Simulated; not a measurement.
# NaTiSe2N8, r2SCAN: a self-consistent calculation at fixed positions

Program: an electronic-structure code (development build), plane waves with its own PAW datasets. The cell is a known structure type with other elements put in, at an estimated volume. It was generated, and needn't be a real material.

## Input

Lengths are in Å, energies in eV and positions fractional. Keys for the starting density, mixing and convergence are left out.

```yaml
crystal:
  lattice:
    - [4.16838564, 2.74735659, 0.0]
    - [4.16838564, -2.74735659, 0.0]
    - [0.30943617, 0.0, -7.26162092]
  atoms:
    - { symbol: Na, position: [0.0, 0.0, 0.5] }
    - { symbol: Ti, position: [0.0, 0.0, 0.0] }
    - { symbol: Se, position: [0.3652, 0.3652, 0.77589] }
    - { symbol: Se, position: [0.6348, 0.6348, 0.22411] }
    - { symbol: "N", position: [0.2362, 0.2362, 0.9565] }
    - { symbol: "N", position: [0.7638, 0.7638, 0.0435] }
    - { symbol: "N", position: [0.2862, 0.2862, 0.5754] }
    - { symbol: "N", position: [0.7138, 0.7138, 0.4246] }
    - { symbol: "N", position: [0.7285, 0.2359, 0.7952] }
    - { symbol: "N", position: [0.7641, 0.2715, 0.2048] }
    - { symbol: "N", position: [0.2715, 0.7641, 0.2048] }
    - { symbol: "N", position: [0.2359, 0.7285, 0.7952] }
kpoints:
  mp_grid: { grid: [4, 4, 3], shift: [0.0, 0.0, 0.5] }
magnetization:
  spin_polarized: false
scf:
  occupations: { method: fermi_dirac }
  lower_state_search: "off"
hamiltonian:
  pseudopotentials: { kind: paw }
  xc: r2scan
basis:
  ecutwfc: 500
```

## Result

- Free energy: -18009.5803 eV per cell, -1500.7984 eV per atom (its zero depends on the PAW datasets)
- Energy extrapolated to zero smearing: -18009.3886 eV per cell
- Valence electrons: 93
- k-points at the start of the run: 17
- Spin: not polarised

Electrons near each atom are the smooth valence density's integral over a sphere (radii in Å: Na 1.40, Ti 1.40, Se 1.40, N 1.02). The spheres may overlap, only waves up to 11 Å⁻¹ are summed, and the values aren't ionic charges.

| Atom | Electrons |
|---|---|
| Na 1 | 8.30 |
| Ti 2 | 11.59 |
| Se 3 | 17.91 |
| Se 4 | 17.91 |
| N 5 | 4.96 |
| N 6 | 4.96 |
| N 7 | 4.85 |
| N 8 | 4.85 |
| N 9 | 4.94 |
| N 10 | 4.94 |
| N 11 | 4.94 |
| N 12 | 4.94 |

Long-wave Fourier components of the smooth valence density, as its integral over the cell times exp(-iG·r), in electrons:

| h k l | d, Å | Re | Im |
|---|---|---|---|
| 0 0 1 | 7.262 | 13.0 | 0.00 |
| 0 1 0 | 4.587 | -1.84 | 0.00 |
| 1 0 0 | 4.587 | -1.84 | 0.00 |
| 1 1 0 | 4.165 | 13.7 | 0.00 |
| 0 1 1 | 3.920 | 24.4 | 0.00 |
| 1 0 1 | 3.920 | 24.4 | 0.00 |
| 0 1 -1 | 3.837 | -22.7 | 0.00 |
| 1 0 -1 | 3.837 | -22.7 | 0.00 |
| 1 1 1 | 3.681 | -23.8 | 0.00 |
| 0 0 2 | 3.631 | -8.87 | 0.00 |
| 1 1 -1 | 3.548 | 30.5 | 0.00 |
| 0 1 2 | 2.880 | 29.5 | 0.00 |
| 1 0 2 | 2.880 | 29.5 | 0.00 |
| 0 1 -2 | 2.815 | 22.8 | 0.00 |

This state isn't known to be the ground state.
